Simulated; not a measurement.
# Pd6Pb4Sb2, a composed functional: a self-consistent calculation at fixed positions

Program: an electronic-structure code (development build), plane waves with its own PAW datasets. The cell is a known structure type with other elements put in, then strained and with its atoms displaced. It was generated, and needn't be a real material.

## Input

Lengths are in Å, energies in eV and positions fractional. Keys for the starting density, mixing and convergence are left out.

```yaml
crystal:
  lattice:
    - [5.990293, 3.388846, 0.295521]
    - [6.028356, -3.454624, 0.183659]
    - [-0.234721, -0.094694, -6.032616]
  atoms:
    - { symbol: Pd, position: [0.933573, 0.057267, 0.973383] }
    - { symbol: Pd, position: [0.068162, 0.930022, 0.458887] }
    - { symbol: Pb, position: [0.663524, 0.982506, 0.703031] }
    - { symbol: Pb, position: [0.339346, 0.029829, 0.185757] }
    - { symbol: Pb, position: [0.020412, 0.341534, 0.685045] }
    - { symbol: Pb, position: [0.979657, 0.662264, 0.209449] }
    - { symbol: Sb, position: [0.298723, 0.706199, 0.804559] }
    - { symbol: Sb, position: [0.704382, 0.300634, 0.289922] }
    - { symbol: Pd, position: [0.420349, 0.333426, 0.988871] }
    - { symbol: Pd, position: [0.564634, 0.671852, 0.491349] }
    - { symbol: Pd, position: [0.670301, 0.550031, 0.988689] }
    - { symbol: Pd, position: [0.343694, 0.429296, 0.497217] }
kpoints:
  mp_grid: { grid: [3, 3, 3], shift: [0.0, 0.0, 0.5] }
magnetization:
  spin_polarized: false
scf:
  occupations: { method: fermi_dirac, width: 0.0702 }
  lower_state_search: "off"
hamiltonian:
  pseudopotentials: { kind: paw }
  xc: { exchange: { slater: 0.55, rpbe: 0.45 }, correlation: pbe }
basis:
  ecutwfc: 420
```

## Result

- Free energy: -100787.8394 eV per cell, -8398.9866 eV per atom (its zero depends on the PAW datasets)
- Energy extrapolated to zero smearing: -100787.8021 eV per cell
- Valence electrons: 194
- k-points at the start of the run: 14
- Spin: not polarised

Electrons near each atom are the smooth valence density's integral over a sphere (radii in Å: Pd 1.40, Pb 1.40, Sb 1.40). The spheres may overlap, only waves up to 11 Å⁻¹ are summed, and the values aren't ionic charges.

| Atom | Electrons |
|---|---|
| Pd 1 | 17.43 |
| Pd 2 | 17.41 |
| Pb 3 | 12.05 |
| Pb 4 | 12.01 |
| Pb 5 | 12.00 |
| Pb 6 | 12.06 |
| Sb 7 | 13.47 |
| Sb 8 | 13.48 |
| Pd 9 | 17.48 |
| Pd 10 | 17.40 |
| Pd 11 | 17.51 |
| Pd 12 | 17.44 |

Long-wave Fourier components of the smooth valence density, as its integral over the cell times exp(-iG·r), in electrons:

| h k l | d, Å | Re | Im |
|---|---|---|---|
| 0 0 1 | 6.016 | 0.87 | -0.82 |
| 1 1 0 | 5.995 | 34.7 | 1.35 |
| 0 1 0 | 5.975 | -12.7 | -1.06 |
| 1 0 0 | 5.909 | -12.7 | -0.60 |
| 1 1 -1 | 4.425 | 1.49 | 1.67 |
| 1 0 -1 | 4.365 | -4.47 | 14.7 |
| 0 1 -1 | 4.262 | 4.99 | -13.8 |
| 0 1 1 | 4.217 | -2.47 | -15.6 |
| 1 1 1 | 4.088 | 0.57 | -0.13 |
| 1 0 1 | 4.081 | 3.73 | 9.86 |
| 1 2 0 | 3.470 | 27.3 | 4.12 |
| 2 1 0 | 3.432 | 29.1 | 1.71 |
| 1 -1 0 | 3.420 | 28.6 | -2.14 |
| 2 1 -1 | 3.095 | -36.3 | 8.69 |

This state isn't known to be the ground state.
